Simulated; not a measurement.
# K4O6Al4, r2SCAN: a self-consistent calculation at fixed positions

Program: an electronic-structure code (development build), plane waves with its own PAW datasets. The cell is a known structure type with other elements put in, then strained and with its atoms displaced. It was generated, and needn't be a real material.

## Input

Lengths are in Å, energies in eV and positions fractional. Keys for the starting density, mixing and convergence are left out.

```yaml
crystal:
  lattice:
    - [-3.641054, 3.883606, 3.835]
    - [4.033529, -3.918605, 4.262473]
    - [3.706363, 3.983914, -3.869998]
  atoms:
    - { symbol: K, position: [0.056341, 0.058863, 0.051967] }
    - { symbol: K, position: [0.502848, 0.000542, 0.45922] }
    - { symbol: K, position: [0.444915, 0.498945, 0.991246] }
    - { symbol: K, position: [0.002419, 0.451925, 0.501513] }
    - { symbol: O, position: [0.241357, 0.539409, 0.28272] }
    - { symbol: O, position: [0.742065, 0.960115, 0.219104] }
    - { symbol: O, position: [0.287596, 0.261755, 0.538779] }
    - { symbol: O, position: [0.218902, 0.751605, 0.97438] }
    - { symbol: O, position: [0.547736, 0.301639, 0.260227] }
    - { symbol: O, position: [0.961375, 0.206702, 0.736034] }
    - { symbol: Al, position: [0.517767, 0.51077, 0.519924] }
    - { symbol: Al, position: [0.505655, 0.99771, 0.994102] }
    - { symbol: Al, position: [0.986893, 0.491567, 0.005916] }
    - { symbol: Al, position: [0.004755, 0.991561, 0.506211] }
kpoints:
  mp_grid: { grid: [3, 3, 3], shift: [0.0, 0.5, 0.0] }
magnetization:
  spin_polarized: false
scf:
  occupations: { method: gaussian, width: 0.2068 }
  lower_state_search: "off"
hamiltonian:
  pseudopotentials: { kind: paw }
  xc: r2scan
basis:
  ecutwfc: 500
```

## Result

- Free energy: -11748.5809 eV per cell, -839.1844 eV per atom (its zero depends on the PAW datasets)
- Energy extrapolated to zero smearing: -11748.5233 eV per cell
- Valence electrons: 84
- k-points at the start of the run: 14
- Spin: not polarised

Electrons near each atom are the smooth valence density's integral over a sphere (radii in Å: K 1.40, O 0.95, Al 1.40). The spheres may overlap, only waves up to 11 Å⁻¹ are summed, and the values aren't ionic charges.

| Atom | Electrons |
|---|---|
| K 1 | 7.94 |
| K 2 | 7.95 |
| K 3 | 7.96 |
| K 4 | 7.97 |
| O 5 | 5.66 |
| O 6 | 5.66 |
| O 7 | 5.65 |
| O 8 | 5.61 |
| O 9 | 5.66 |
| O 10 | 5.69 |
| Al 11 | 2.11 |
| Al 12 | 2.02 |
| Al 13 | 2.07 |
| Al 14 | 2.17 |

Long-wave Fourier components of the smooth valence density, as its integral over the cell times exp(-iG·r), in electrons:

| h k l | d, Å | Re | Im |
|---|---|---|---|
| 0 1 0 | 5.872 | -0.83 | -13.0 |
| 0 1 -1 | 5.660 | -0.72 | 12.7 |
| 1 0 0 | 5.604 | -0.15 | -12.8 |
| 0 0 1 | 5.555 | -1.03 | -12.4 |
| 1 -1 0 | 5.459 | -0.25 | 13.7 |
| 1 0 -1 | 5.317 | -0.42 | -12.7 |
| 1 1 -1 | 4.034 | 10.8 | -0.81 |
| 1 -1 1 | 3.933 | 10.3 | 0.90 |
| 1 -1 -1 | 3.856 | 10.7 | -1.05 |
| 0 2 -1 | 3.371 | -4.10 | 6.87 |
| 1 1 0 | 3.368 | 3.33 | 8.29 |
| 0 1 1 | 3.304 | 3.62 | 9.35 |
| 1 0 1 | 3.277 | 2.95 | 6.57 |
| 1 -2 0 | 3.275 | 2.75 | 10.1 |

This state isn't known to be the ground state.
